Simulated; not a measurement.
# Pb4O4H4I4, a composed functional: a self-consistent calculation at fixed positions

Program: an electronic-structure code (development build), plane waves with its own PAW datasets. The cell is disordered. It was generated, and needn't be a real material.

## Input

Lengths are in Å, energies in eV and positions fractional. Keys for the starting density, mixing and convergence are left out.

```yaml
crystal:
  lattice:
    - [7.129759, 0.769756, -0.874101]
    - [0.1154, 6.786922, -0.716039]
    - [-1.063081, -1.096863, 7.537686]
  atoms:
    - { symbol: Pb, position: [0.177688, 0.208644, 0.255018] }
    - { symbol: Pb, position: [0.89316, 0.345091, 0.575522] }
    - { symbol: Pb, position: [0.049015, 0.765115, 0.301728] }
    - { symbol: Pb, position: [0.321313, 0.542991, 0.646609] }
    - { symbol: O, position: [0.865015, 0.624495, 0.915369] }
    - { symbol: O, position: [0.181068, 0.500106, 0.009309] }
    - { symbol: O, position: [0.860817, 0.013679, 0.052963] }
    - { symbol: O, position: [0.350484, 0.750605, 0.014033] }
    - { symbol: H, position: [0.935375, 0.434461, 0.07762] }
    - { symbol: H, position: [0.656347, 0.435479, 0.83758] }
    - { symbol: H, position: [0.474526, 0.32283, 0.870113] }
    - { symbol: H, position: [0.541221, 0.793696, 0.438723] }
    - { symbol: I, position: [0.017803, 0.936435, 0.758141] }
    - { symbol: I, position: [0.613295, 0.010558, 0.254571] }
    - { symbol: I, position: [0.548419, 0.95858, 0.764851] }
    - { symbol: I, position: [0.639448, 0.511024, 0.197894] }
kpoints:
  mp_grid: { grid: [3, 3, 3], shift: [0.5, 0.0, 0.5] }
magnetization:
  spin_polarized: false
scf:
  occupations: { method: fermi_dirac }
  lower_state_search: "off"
hamiltonian:
  pseudopotentials: { kind: paw }
  xc: { exchange: slater, correlation: pbe }
basis:
  ecutwfc: 420
```

## Result

- Free energy: -77431.7377 eV per cell, -4839.4836 eV per atom (its zero depends on the PAW datasets)
- Energy extrapolated to zero smearing: -77431.5464 eV per cell
- Valence electrons: 152
- k-points at the start of the run: 14
- Spin: not polarised

Electrons near each atom are the smooth valence density's integral over a sphere (radii in Å: Pb 1.40, O 0.95, H 0.66, I 1.40). The spheres may overlap, only waves up to 11 Å⁻¹ are summed, and the values aren't ionic charges.

| Atom | Electrons |
|---|---|
| Pb 1 | 11.81 |
| Pb 2 | 11.79 |
| Pb 3 | 11.76 |
| Pb 4 | 11.82 |
| O 5 | 5.18 |
| O 6 | 5.15 |
| O 7 | 5.26 |
| O 8 | 5.20 |
| H 9 | 0.39 |
| H 10 | 0.39 |
| H 11 | 0.42 |
| H 12 | 0.40 |
| I 13 | 14.88 |
| I 14 | 14.89 |
| I 15 | 14.86 |
| I 16 | 14.88 |

Long-wave Fourier components of the smooth valence density, as its integral over the cell times exp(-iG·r), in electrons:

| h k l | d, Å | Re | Im |
|---|---|---|---|
| 0 0 1 | 7.223 | 7.11 | -6.79 |
| 1 0 0 | 6.937 | 5.58 | 6.52 |
| 0 1 0 | 6.596 | 8.53 | 12.0 |
| 1 0 -1 | 5.763 | -12.5 | -1.56 |
| 0 1 -1 | 5.514 | 11.8 | 4.30 |
| 1 1 0 | 4.966 | 2.10 | 7.44 |
| 1 1 -1 | 4.962 | 1.55 | -5.06 |
| 1 -1 0 | 4.614 | -4.45 | 10.5 |
| 1 0 1 | 4.481 | 1.82 | 7.73 |
| 0 1 1 | 4.410 | -4.88 | 16.4 |
| 1 -1 -1 | 3.905 | 17.5 | 5.17 |
| 1 -1 1 | 3.871 | -4.67 | -9.52 |
| 0 0 2 | 3.611 | -40.2 | -11.7 |
| 1 0 -2 | 3.586 | 10.8 | -10.6 |

This state isn't known to be the ground state.
